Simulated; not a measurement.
# Rh4Pr2, LDA +U: a self-consistent calculation at fixed positions

Program: an electronic-structure code (development build), plane waves with its own PAW datasets. The cell matches entry 1538206 of the Crystallography Open Database, at 0.974 times its volume per atom.

## Input

Lengths are in Å, energies in eV and positions fractional. Keys for the starting density, mixing and convergence are left out.

```yaml
crystal:
  lattice:
    - [0.0, 3.758, 3.758]
    - [3.758, 0.0, 3.758]
    - [3.758, 3.758, 0.0]
  atoms:
    - { symbol: Rh, position: [0.625, 0.625, 0.625], spin: 1, spin_axis: [0.70711, 0.70711, 0.0] }
    - { symbol: Rh, position: [0.125, 0.625, 0.625], spin: -1, spin_axis: [0.70711, 0.70711, 0.0] }
    - { symbol: Rh, position: [0.625, 0.625, 0.125], spin: 1, spin_axis: [0.70711, 0.70711, 0.0] }
    - { symbol: Rh, position: [0.625, 0.125, 0.625], spin: -1, spin_axis: [0.70711, 0.70711, 0.0] }
    - { symbol: Pr, position: [0.0, 0.0, 0.0], spin: 2, spin_axis: [0.70711, 0.70711, 0.0] }
    - { symbol: Pr, position: [0.25, 0.25, 0.25], spin: -2, spin_axis: [0.70711, 0.70711, 0.0] }
kpoints:
  mp_grid: { grid: [4, 4, 4], shift: [0.0, 0.0, 0.0] }
magnetization:
  noncollinear: true
  spin_orbit: false
scf:
  occupations: { method: methfessel_paxton, width: 0.0255 }
hamiltonian:
  pseudopotentials: { kind: paw }
  xc: lda
  hubbard:
    projectors: all-electron-ortho-atomic
    sites:
      - { species: Pr, l: f, u_eff: 6.59 }
      - { species: Rh, l: d, u_eff: 2.22 }
basis:
  ecutwfc: 420
```

## Result

- Free energy: -38613.8326 eV per cell, -6435.6388 eV per atom (its zero depends on the PAW datasets)
- Energy extrapolated to zero smearing: -38613.8325 eV per cell
- Valence electrons: 94
- k-points at the start of the run: 26
- Spin: spinor wavefunctions
- Total spin moment of the cell: about (0.0, 0.0, 0.0) μB

Electrons near each atom are the smooth valence density's integral over a sphere (radii in Å: Rh 1.40, Pr 1.40). The spheres may overlap, only waves up to 11 Å⁻¹ are summed, and the values aren't ionic charges. The spin moments are the program's own, under a smooth weight round each atom that overlaps its neighbours', so an atom can show some of a neighbour's spin and they needn't add up to the total.

| Atom | Electrons | Spin moment (x, y, z), μB |
|---|---|---|
| Rh 1 | 16.49 | 0.00, 0.00, 0.00 |
| Rh 2 | 16.49 | 0.00, 0.00, 0.00 |
| Rh 3 | 16.49 | 0.00, 0.00, 0.00 |
| Rh 4 | 16.49 | 0.00, 0.00, 0.00 |
| Pr 5 | 10.53 | 1.31, 1.31, 0.00 |
| Pr 6 | 10.53 | -1.31, -1.31, 0.00 |

Eigenvalues of the Hubbard occupation matrices (spin and orbital together):

- Rh 1 4d: 0.77 0.77 0.77 0.77 0.85 0.85 0.89 0.89 0.89 0.89
- Rh 2 4d: 0.77 0.77 0.77 0.78 0.85 0.85 0.89 0.89 0.89 0.89
- Rh 3 4d: 0.77 0.77 0.77 0.77 0.85 0.85 0.89 0.89 0.89 0.89
- Rh 4 4d: 0.77 0.77 0.77 0.78 0.85 0.85 0.89 0.89 0.89 0.89
- Pr 5 4f: 0.00 0.01 0.01 0.01 0.01 0.01 0.01 0.01 0.01 0.01 0.01 0.01 0.99 1.00
- Pr 6 4f: 0.00 0.01 0.01 0.01 0.01 0.01 0.01 0.01 0.01 0.01 0.01 0.01 0.99 1.00

Long-wave Fourier components of the smooth valence density, as its integral over the cell times exp(-iG·r), in electrons:

| h k l | d, Å | Re | Im |
|---|---|---|---|
| 0 0 1 | 4.339 | -10.8 | 10.8 |
| 0 1 0 | 4.339 | -10.8 | 10.8 |
| 1 0 0 | 4.339 | -10.8 | 10.8 |
| 1 1 1 | 4.339 | -10.8 | -10.8 |
| 0 1 -1 | 2.657 | 9.06 | 0.00 |
| 1 0 -1 | 2.657 | 9.06 | 0.00 |
| 1 1 2 | 2.657 | 9.10 | 0.00 |
| 1 2 1 | 2.657 | 9.06 | 0.00 |
| 1 -1 0 | 2.657 | 9.10 | 0.00 |
| 2 1 1 | 2.657 | 9.06 | 0.00 |
| 0 1 2 | 2.266 | 14.7 | 14.7 |
| 0 2 1 | 2.266 | 14.7 | 14.7 |
| 1 0 2 | 2.266 | 14.7 | 14.7 |
| 1 1 -1 | 2.266 | 14.6 | -14.6 |

This state isn't known to be the ground state. An open f shell has many self-consistent states, and a run often ends in a higher one.
